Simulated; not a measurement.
# CW, r2SCAN: a self-consistent calculation at fixed positions

Program: an electronic-structure code (development build), plane waves with its own PAW datasets. The cell matches entry 2300252 of the Crystallography Open Database, at 0.994 times its volume per atom.

## Input

Lengths are in Å, energies in eV and positions fractional. Keys for the starting density, mixing and convergence are left out.

```yaml
crystal:
  lattice:
    - [2.89561054, 0.0, 0.0]
    - [-1.44778531, 2.50763305, 0.0]
    - [0.0, 0.0, 2.83281044]
  atoms:
    - { symbol: C, position: [0.66667, 0.33333, 0.5] }
    - { symbol: W, position: [0.0, 0.0, 0.0] }
kpoints:
  mp_grid: { grid: [7, 7, 6], shift: [0.0, 0.0, 0.5] }
magnetization:
  spin_polarized: false
scf:
  occupations: { method: fermi_dirac }
  lower_state_search: "off"
hamiltonian:
  pseudopotentials: { kind: paw }
  xc: r2scan
basis:
  ecutwfc: 500
```

## Result

- Free energy: -10649.3263 eV per cell, -5324.6631 eV per atom (its zero depends on the PAW datasets)
- Energy extrapolated to zero smearing: -10649.3220 eV per cell
- Valence electrons: 18
- k-points at the start of the run: 75
- Spin: not polarised

Electrons near each atom are the smooth valence density's integral over a sphere (radii in Å: C 1.06, W 1.40). The spheres may overlap, only waves up to 11 Å⁻¹ are summed, and the values aren't ionic charges.

| Atom | Electrons |
|---|---|
| C 1 | 4.13 |
| W 2 | 13.01 |

Long-wave Fourier components of the smooth valence density, as its integral over the cell times exp(-iG·r), in electrons:

| h k l | d, Å | Re | Im |
|---|---|---|---|
| 0 0 1 | 2.833 | 4.61 | 0.00 |
| 1 0 0 | 2.508 | 4.83 | 1.62 |
| 1 -1 0 | 2.508 | 4.83 | -1.62 |
| 0 1 0 | 2.508 | 4.83 | -1.62 |
| 1 0 1 | 1.878 | 3.90 | -0.93 |
| 1 0 -1 | 1.878 | 3.90 | -0.93 |
| 1 -1 1 | 1.878 | 3.90 | 0.93 |
| 1 -1 -1 | 1.878 | 3.90 | 0.93 |
| 0 1 1 | 1.878 | 3.90 | 0.93 |
| 0 1 -1 | 1.878 | 3.90 | 0.93 |
| 2 -1 0 | 1.448 | 2.02 | 0.00 |
| 1 1 0 | 1.448 | 2.02 | 0.00 |
| 1 -2 0 | 1.448 | 2.02 | 0.00 |
| 0 0 2 | 1.416 | 1.85 | 0.00 |

This state isn't known to be the ground state.
